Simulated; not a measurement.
# CNH5, PBE: a self-consistent calculation at fixed positions

Program: an electronic-structure code (development build), plane waves with its own PAW datasets. The system is an isolated atom, molecule or cluster in a periodic box.

## Input

Lengths are in Å, energies in eV and positions fractional. Keys for the starting density, mixing and convergence are left out.

```yaml
crystal:
  lattice:
    - [10.305944, 0.0, 0.0]
    - [0.0, 11.345879, 0.0]
    - [0.0, 0.0, 10.795087]
  atoms:
    - { symbol: C, position: [0.486248838, 0.557891455, 0.528988841] }
    - { symbol: "N", position: [0.444341839, 0.444823281, 0.488195069] }
    - { symbol: H, position: [0.579015417, 0.554323506, 0.568424428] }
    - { symbol: H, position: [0.488468359, 0.617601821, 0.456399044] }
    - { symbol: H, position: [0.420984583, 0.58874085, 0.598090929] }
    - { symbol: H, position: [0.503082446, 0.382398179, 0.539981251] }
    - { symbol: H, position: [0.474879533, 0.435414569, 0.401909071] }
kpoints:
  mp_grid: { grid: [1, 1, 1], shift: [0.0, 0.0, 0.0] }
magnetization:
  spin_polarized: false
scf:
  occupations: { method: fermi_dirac, width: 0.0324 }
  lower_state_search: "off"
hamiltonian:
  pseudopotentials: { kind: paw }
  xc: pbe
basis:
  ecutwfc: 420
```

## Result

- Free energy: -715.0531 eV per cell, -102.1504 eV per atom (its zero depends on the PAW datasets)
- Energy extrapolated to zero smearing: -715.0531 eV per cell
- Valence electrons: 14
- k-points at the start of the run: 1
- Spin: not polarised

Electrons near each atom are the smooth valence density's integral over a sphere (radii in Å: C 1.06, N 1.02, H 0.66). The spheres may overlap, only waves up to 11 Å⁻¹ are summed, and the values aren't ionic charges.

| Atom | Electrons |
|---|---|
| C 1 | 4.93 |
| N 2 | 5.48 |
| H 3 | 0.95 |
| H 4 | 0.95 |
| H 5 | 0.92 |
| H 6 | 0.86 |
| H 7 | 1.03 |

Long-wave Fourier components of the smooth valence density, as its integral over the cell times exp(-iG·r), in electrons:

| h k l | d, Å | Re | Im |
|---|---|---|---|
| 0 1 0 | 11.346 | -12.2 | 0.16 |
| 0 0 1 | 10.795 | -13.0 | 0.73 |
| 1 0 0 | 10.306 | -12.8 | -2.34 |
| 0 1 1 | 7.821 | 10.7 | -0.69 |
| 0 1 -1 | 7.821 | 12.0 | 0.57 |
| 1 1 0 | 7.629 | 10.8 | 1.88 |
| 1 -1 0 | 7.629 | 11.7 | 2.24 |
| 1 0 1 | 7.454 | 11.8 | 1.56 |
| 1 0 -1 | 7.454 | 12.0 | 2.82 |
| 1 1 1 | 6.230 | -9.26 | -1.15 |
| 1 1 -1 | 6.230 | -10.7 | -2.52 |
| 1 -1 1 | 6.230 | -11.3 | -1.63 |
| 1 -1 -1 | 6.230 | -10.4 | -2.43 |
| 0 2 0 | 5.673 | 7.88 | -0.12 |

This state isn't known to be the ground state.
